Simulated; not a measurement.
# Y4B2, PBE: a self-consistent calculation at fixed positions

Program: an electronic-structure code (development build), plane waves with its own PAW datasets. The cell is a known structure type with other elements put in, at an estimated volume. It was generated, and needn't be a real material.

## Input

Lengths are in Å, energies in eV and positions fractional. Keys for the starting density, mixing and convergence are left out.

```yaml
crystal:
  lattice:
    - [-3.231404, 3.231404, 2.687027]
    - [3.231404, -3.231404, 2.687027]
    - [3.231404, 3.231404, -2.687027]
  atoms:
    - { symbol: "Y", position: [0.417, 0.417, 0.334] }
    - { symbol: "Y", position: [0.583, 0.917, 0.0] }
    - { symbol: "Y", position: [0.083, 0.083, 0.666] }
    - { symbol: "Y", position: [0.917, 0.583, 0.0] }
    - { symbol: B, position: [0.0, 0.5, 0.5] }
    - { symbol: B, position: [0.5, 0.0, 0.5] }
kpoints:
  mp_grid: { grid: [4, 4, 4], shift: [0.5, 0.5, 0.5] }
magnetization:
  spin_polarized: false
scf:
  occupations: { method: cold, width: 0.1289 }
  lower_state_search: "off"
hamiltonian:
  pseudopotentials: { kind: paw }
  xc: pbe
basis:
  ecutwfc: 420
```

## Result

- Free energy: -15704.4628 eV per cell, -2617.4105 eV per atom (its zero depends on the PAW datasets)
- Energy extrapolated to zero smearing: -15704.4611 eV per cell
- Valence electrons: 50
- k-points at the start of the run: 11
- Spin: not polarised

Electrons near each atom are the smooth valence density's integral over a sphere (radii in Å: Y 1.40, B 1.15). The spheres may overlap, only waves up to 11 Å⁻¹ are summed, and the values aren't ionic charges.

| Atom | Electrons |
|---|---|
| Y 1 | 9.13 |
| Y 2 | 9.13 |
| Y 3 | 9.13 |
| Y 4 | 9.13 |
| B 5 | 2.53 |
| B 6 | 2.53 |

Long-wave Fourier components of the smooth valence density, as its integral over the cell times exp(-iG·r), in electrons:

| h k l | d, Å | Re | Im |
|---|---|---|---|
| 0 0 1 | 4.570 | 3.19 | 0.00 |
| 1 -1 0 | 4.570 | 3.19 | 0.00 |
| 1 -1 1 | 3.231 | -8.44 | 0.00 |
| 1 -1 -1 | 3.231 | -8.44 | 0.00 |
| 1 1 -1 | 2.687 | -15.9 | 0.00 |
| 0 1 1 | 2.546 | 0.00 | 12.8 |
| 0 1 -2 | 2.546 | 0.00 | 12.8 |
| 1 0 1 | 2.546 | 0.00 | 12.8 |
| 1 0 -2 | 2.546 | 0.00 | 12.8 |
| 1 -2 0 | 2.546 | 0.00 | 12.8 |
| 1 -2 1 | 2.546 | 0.00 | 12.8 |
| 2 -1 0 | 2.546 | 0.00 | -12.8 |
| 2 -1 -1 | 2.546 | 0.00 | -12.8 |
| 0 2 -1 | 2.316 | -5.28 | 0.00 |

This state isn't known to be the ground state.
